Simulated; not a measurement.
# Sn4Ni4Sc4, a composed functional: a self-consistent calculation at fixed positions

Program: an electronic-structure code (development build), plane waves with its own PAW datasets. The cell is disordered. It was generated, and needn't be a real material.

## Input

Lengths are in Å, energies in eV and positions fractional. Keys for the starting density, mixing and convergence are left out.

```yaml
crystal:
  lattice:
    - [6.529178, -0.47458, -0.155662]
    - [0.401642, 5.505596, 0.252038]
    - [1.136365, 0.729083, 6.778917]
  atoms:
    - { symbol: Sn, position: [0.485461, 0.615212, 0.175837] }
    - { symbol: Sn, position: [0.941195, 0.88706, 0.096406] }
    - { symbol: Sn, position: [0.525398, 0.23405, 0.46302] }
    - { symbol: Sn, position: [0.526024, 0.877163, 0.777871] }
    - { symbol: Ni, position: [0.705245, 0.2526, 0.103261] }
    - { symbol: Ni, position: [0.482412, 0.381316, 0.837015] }
    - { symbol: Ni, position: [0.760004, 0.622416, 0.415217] }
    - { symbol: Ni, position: [0.31813, 0.028461, 0.078061] }
    - { symbol: Sc, position: [0.90661, 0.138093, 0.620135] }
    - { symbol: Sc, position: [0.080033, 0.398806, 0.207332] }
    - { symbol: Sc, position: [0.258332, 0.813343, 0.49264] }
    - { symbol: Sc, position: [0.8955, 0.599787, 0.798768] }
kpoints:
  mp_grid: { grid: [3, 4, 3], shift: [0.5, 0.0, 0.5] }
magnetization:
  spin_polarized: false
scf:
  occupations: { method: fermi_dirac }
  lower_state_search: "off"
hamiltonian:
  pseudopotentials: { kind: paw }
  xc: { exchange: { b88: 0.33, rpw86: 0.67 }, correlation: pbe }
basis:
  ecutwfc: 420
```

## Result

- Free energy: -56300.5608 eV per cell, -4691.7134 eV per atom (its zero depends on the PAW datasets)
- Energy extrapolated to zero smearing: -56300.3815 eV per cell
- Valence electrons: 172
- k-points at the start of the run: 19
- Spin: not polarised

Electrons near each atom are the smooth valence density's integral over a sphere (radii in Å: Sn 1.40, Ni 1.38, Sc 1.40). The spheres may overlap, only waves up to 11 Å⁻¹ are summed, and the values aren't ionic charges.

| Atom | Electrons |
|---|---|
| Sn 1 | 12.57 |
| Sn 2 | 12.47 |
| Sn 3 | 12.52 |
| Sn 4 | 12.52 |
| Ni 5 | 17.65 |
| Ni 6 | 17.45 |
| Ni 7 | 17.54 |
| Ni 8 | 17.64 |
| Sc 9 | 9.55 |
| Sc 10 | 9.53 |
| Sc 11 | 9.54 |
| Sc 12 | 9.60 |

Long-wave Fourier components of the smooth valence density, as its integral over the cell times exp(-iG·r), in electrons:

| h k l | d, Å | Re | Im |
|---|---|---|---|
| 0 0 1 | 6.759 | 17.3 | -15.0 |
| 1 0 0 | 6.488 | -28.9 | 20.1 |
| 0 1 0 | 5.452 | -3.55 | -5.87 |
| 1 0 1 | 5.032 | -7.69 | -16.9 |
| 0 1 1 | 4.629 | 9.35 | -10.1 |
| 1 0 -1 | 4.394 | -6.85 | 0.07 |
| 1 -1 0 | 4.222 | -0.24 | -33.5 |
| 1 1 0 | 4.128 | 9.05 | -6.93 |
| 0 1 -1 | 3.941 | 9.90 | -14.1 |
| 1 1 1 | 3.905 | -2.52 | 1.59 |
| 1 -1 -1 | 3.645 | 4.76 | -5.10 |
| 1 -1 1 | 3.520 | -5.08 | -1.62 |
| 0 0 2 | 3.379 | 5.30 | -14.8 |
| 2 0 0 | 3.244 | 11.0 | 17.9 |

This state isn't known to be the ground state.
